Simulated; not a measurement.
# WBi2Te4, a composed functional: a self-consistent calculation at fixed positions

Program: an electronic-structure code (development build), plane waves with its own PAW datasets. The cell is a known structure type with other elements put in, at an estimated volume. It was generated, and needn't be a real material.

## Input

Lengths are in Å, energies in eV and positions fractional. Keys for the starting density, mixing and convergence are left out.

```yaml
crystal:
  lattice:
    - [2.147994, 3.720431, 0.0]
    - [-2.147994, 3.720431, 0.0]
    - [0.0, -2.480287, 13.518103]
  atoms:
    - { symbol: W, position: [0.0, 0.0, 0.0] }
    - { symbol: Bi, position: [0.4249, 0.4249, 0.2747] }
    - { symbol: Bi, position: [0.5751, 0.5751, 0.7253] }
    - { symbol: Te, position: [0.1333, 0.1333, 0.3999] }
    - { symbol: Te, position: [0.8667, 0.8667, 0.6001] }
    - { symbol: Te, position: [0.2944, 0.2944, 0.8832] }
    - { symbol: Te, position: [0.7056, 0.7056, 0.1168] }
kpoints:
  mp_grid: { grid: [5, 5, 2], shift: [0.0, 0.0, 0.5] }
magnetization:
  spin_polarized: false
scf:
  occupations: { method: fermi_dirac }
  lower_state_search: "off"
hamiltonian:
  pseudopotentials: { kind: paw }
  xc: { exchange: r2scan, correlation: pbe }
basis:
  ecutwfc: 500
```

## Result

- Free energy: -63189.0798 eV per cell, -9027.0114 eV per atom (its zero depends on the PAW datasets)
- Energy extrapolated to zero smearing: -63188.9421 eV per cell
- Valence electrons: 108
- k-points at the start of the run: 15
- Spin: not polarised

Electrons near each atom are the smooth valence density's integral over a sphere (radii in Å: W 1.40, Bi 1.40, Te 1.40). The spheres may overlap, only waves up to 11 Å⁻¹ are summed, and the values aren't ionic charges.

| Atom | Electrons |
|---|---|
| W 1 | 12.06 |
| Bi 2 | 12.68 |
| Bi 3 | 12.68 |
| Te 4 | 14.09 |
| Te 5 | 14.09 |
| Te 6 | 14.14 |
| Te 7 | 14.14 |

Long-wave Fourier components of the smooth valence density, as its integral over the cell times exp(-iG·r), in electrons:

| h k l | d, Å | Re | Im |
|---|---|---|---|
| 0 0 1 | 13.518 | 7.03 | 0.00 |
| 0 0 2 | 6.759 | -0.65 | 0.00 |
| 0 0 3 | 4.506 | 13.1 | 0.00 |
| 1 1 -1 | 3.705 | 0.76 | 0.00 |
| 0 1 0 | 3.705 | 0.76 | 0.00 |
| 1 0 0 | 3.705 | 0.76 | 0.00 |
| 1 1 0 | 3.659 | -0.89 | 0.00 |
| 0 1 -1 | 3.659 | -0.89 | 0.00 |
| 1 0 -1 | 3.659 | -0.89 | 0.00 |
| 1 1 -2 | 3.493 | -8.55 | 0.00 |
| 0 1 1 | 3.493 | -8.55 | 0.00 |
| 1 0 1 | 3.493 | -8.55 | 0.00 |
| 1 1 1 | 3.382 | -9.98 | 0.00 |
| 0 1 -2 | 3.382 | -9.98 | 0.00 |

This state isn't known to be the ground state.
